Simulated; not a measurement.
# ReO6Ba2Ca, r2SCAN: a self-consistent calculation at fixed positions

Program: an electronic-structure code (development build), plane waves with its own PAW datasets. The cell is strained, with displaced atoms. It was generated, and needn't be a real material. It carries a charge of -1 e.

## Input

Lengths are in Å, energies in eV and positions fractional. Keys for the starting density, mixing and convergence are left out.

```yaml
crystal:
  lattice:
    - [-0.054726, 4.212508, 4.190577]
    - [4.139219, -0.000345, 4.136196]
    - [4.178329, 4.197237, -0.039455]
  atoms:
    - { symbol: Re, position: [0.001625, 0.985859, 0.027854] }
    - { symbol: O, position: [0.760631, 0.237527, 0.241384] }
    - { symbol: O, position: [0.23993, 0.794553, 0.203319] }
    - { symbol: O, position: [0.248981, 0.763173, 0.766078] }
    - { symbol: O, position: [0.780401, 0.216226, 0.728215] }
    - { symbol: O, position: [0.225735, 0.217764, 0.799398] }
    - { symbol: O, position: [0.772325, 0.753752, 0.244294] }
    - { symbol: Ba, position: [0.273137, 0.264582, 0.215167] }
    - { symbol: Ba, position: [0.769168, 0.780258, 0.73597] }
    - { symbol: Ca, position: [0.50299, 0.518695, 0.499855] }
kpoints:
  mp_grid: { grid: [4, 4, 4], shift: [0.5, 0.0, 0.0] }
magnetization:
  spin_polarized: false
scf:
  occupations: { method: gaussian, width: 0.0482 }
  lower_state_search: "off"
hamiltonian:
  pseudopotentials: { kind: paw }
  xc: r2scan
total_charge: -1
basis:
  ecutwfc: 500
```

## Result

- Free energy: -28041.7062 eV per cell, -2804.1706 eV per atom (its zero depends on the PAW datasets)
- Energy extrapolated to zero smearing: -28041.7021 eV per cell
- Valence electrons: 82
- k-points at the start of the run: 32
- Spin: not polarised

Electrons near each atom are the smooth valence density's integral over a sphere (radii in Å: Re 1.40, O 0.95, Ba 1.40, Ca 1.40). The spheres may overlap, only waves up to 11 Å⁻¹ are summed, and the values aren't ionic charges.

| Atom | Electrons |
|---|---|
| Re 1 | 14.80 |
| O 2 | 5.76 |
| O 3 | 5.89 |
| O 4 | 5.75 |
| O 5 | 5.71 |
| O 6 | 5.77 |
| O 7 | 5.79 |
| Ba 8 | 7.41 |
| Ba 9 | 7.42 |
| Ca 10 | 9.02 |

Long-wave Fourier components of the smooth valence density, as the integral over the cell of the density times exp(-iG·r), in electrons:

| h k l | d, Å | Re | Im |
|---|---|---|---|
| 1 0 0 | 4.888 | 7.00 | 0.04 |
| 0 0 1 | 4.864 | 7.91 | -1.78 |
| 0 1 0 | 4.804 | 9.09 | 1.73 |
| 1 1 1 | 4.803 | 4.26 | 0.05 |
| 1 0 1 | 4.205 | 17.5 | -5.85 |
| 0 1 1 | 4.185 | 17.1 | -0.21 |
| 1 1 0 | 4.182 | 18.0 | 0.47 |
| 1 0 -1 | 2.992 | 11.2 | -4.41 |
| 1 -1 0 | 2.972 | 11.8 | -0.42 |
| 2 1 1 | 2.970 | 11.2 | -4.34 |
| 1 1 2 | 2.961 | 11.3 | -6.56 |
| 0 1 -1 | 2.960 | 11.8 | -0.16 |
| 1 2 1 | 2.926 | 10.4 | -2.29 |
| 1 -1 -1 | 2.544 | 4.76 | -0.50 |

This state isn't known to be the ground state.
